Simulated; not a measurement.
# NaBr6YCs2, RPBE: a self-consistent calculation at fixed positions

Program: an electronic-structure code (development build), plane waves with its own PAW datasets. The cell is a slab in vacuum. It was generated, and needn't be a real material.

## Input

Lengths are in Å, energies in eV and positions fractional. Keys for the starting density, mixing and convergence are left out.

```yaml
crystal:
  lattice:
    - [8.301045, 0.0, 0.0]
    - [3.872953, -7.091085, 0.0]
    - [0.0, 0.0, 22.62283399]
  atoms:
    - { symbol: Na, position: [0.648601, 0.605732, 0.45774255] }
    - { symbol: Br, position: [0.792908, 0.2871, 0.37572658] }
    - { symbol: Br, position: [0.411382, 0.468535, 0.55626854] }
    - { symbol: Br, position: [0.434214, 0.963883, 0.55312811] }
    - { symbol: Br, position: [0.770186, 0.794898, 0.39717625] }
    - { symbol: Br, position: [0.378358, 0.748786, 0.40077991] }
    - { symbol: Br, position: [0.993573, 0.437053, 0.56221149] }
    - { symbol: "Y", position: [0.309753, 0.273062, 0.62427342] }
    - { symbol: Cs, position: [0.278895, 0.279512, 0.40283573] }
    - { symbol: Cs, position: [0.985677, 0.953713, 0.52888339] }
kpoints:
  mp_grid: { grid: [3, 3, 1], shift: [0.0, 0.0, 0.0] }
magnetization:
  spin_polarized: false
scf:
  occupations: { method: fermi_dirac }
  lower_state_search: "off"
hamiltonian:
  pseudopotentials: { kind: paw }
  xc: rpbe
efield:
  axis: 3
  dipole_correction: true
basis:
  ecutwfc: 420
```

## Result

- Free energy: -33454.4558 eV per cell, -3345.4456 eV per atom (its zero depends on the PAW datasets)
- Energy extrapolated to zero smearing: -33454.3126 eV per cell
- Valence electrons: 80
- k-points at the start of the run: 5
- Spin: not polarised

Electrons near each atom are the smooth valence density's integral over a sphere (radii in Å: Na 1.40, Br 1.40, Y 1.40, Cs 1.40). The spheres may overlap, only waves up to 11 Å⁻¹ are summed, and the values aren't ionic charges.

| Atom | Electrons |
|---|---|
| Na 1 | 8.48 |
| Br 2 | 5.98 |
| Br 3 | 6.11 |
| Br 4 | 6.08 |
| Br 5 | 6.02 |
| Br 6 | 6.08 |
| Br 7 | 6.10 |
| Y 8 | 8.81 |
| Cs 9 | 6.68 |
| Cs 10 | 6.68 |

Long-wave Fourier components of the smooth valence density, as its integral over the cell times exp(-iG·r), in electrons:

| h k l | d, Å | Re | Im |
|---|---|---|---|
| 0 0 1 | 22.623 | -67.5 | -4.25 |
| 0 0 2 | 11.311 | 36.9 | 5.60 |
| 0 0 3 | 7.541 | -4.02 | -2.62 |
| 1 0 0 | 7.285 | -9.20 | -5.73 |
| 0 1 0 | 7.091 | -7.76 | -4.74 |
| 1 1 0 | 7.041 | -9.96 | -5.64 |
| 1 0 1 | 6.934 | 18.3 | 4.55 |
| 1 0 -1 | 6.934 | -3.31 | 3.50 |
| 0 1 1 | 6.766 | 13.6 | 1.89 |
| 0 1 -1 | 6.766 | -0.67 | 1.15 |
| 1 1 1 | 6.723 | 0.66 | 0.11 |
| 1 1 -1 | 6.723 | 14.1 | 11.5 |
| 1 0 2 | 6.125 | -19.0 | -1.87 |
| 1 0 -2 | 6.125 | 12.3 | 2.09 |

This state isn't known to be the ground state.
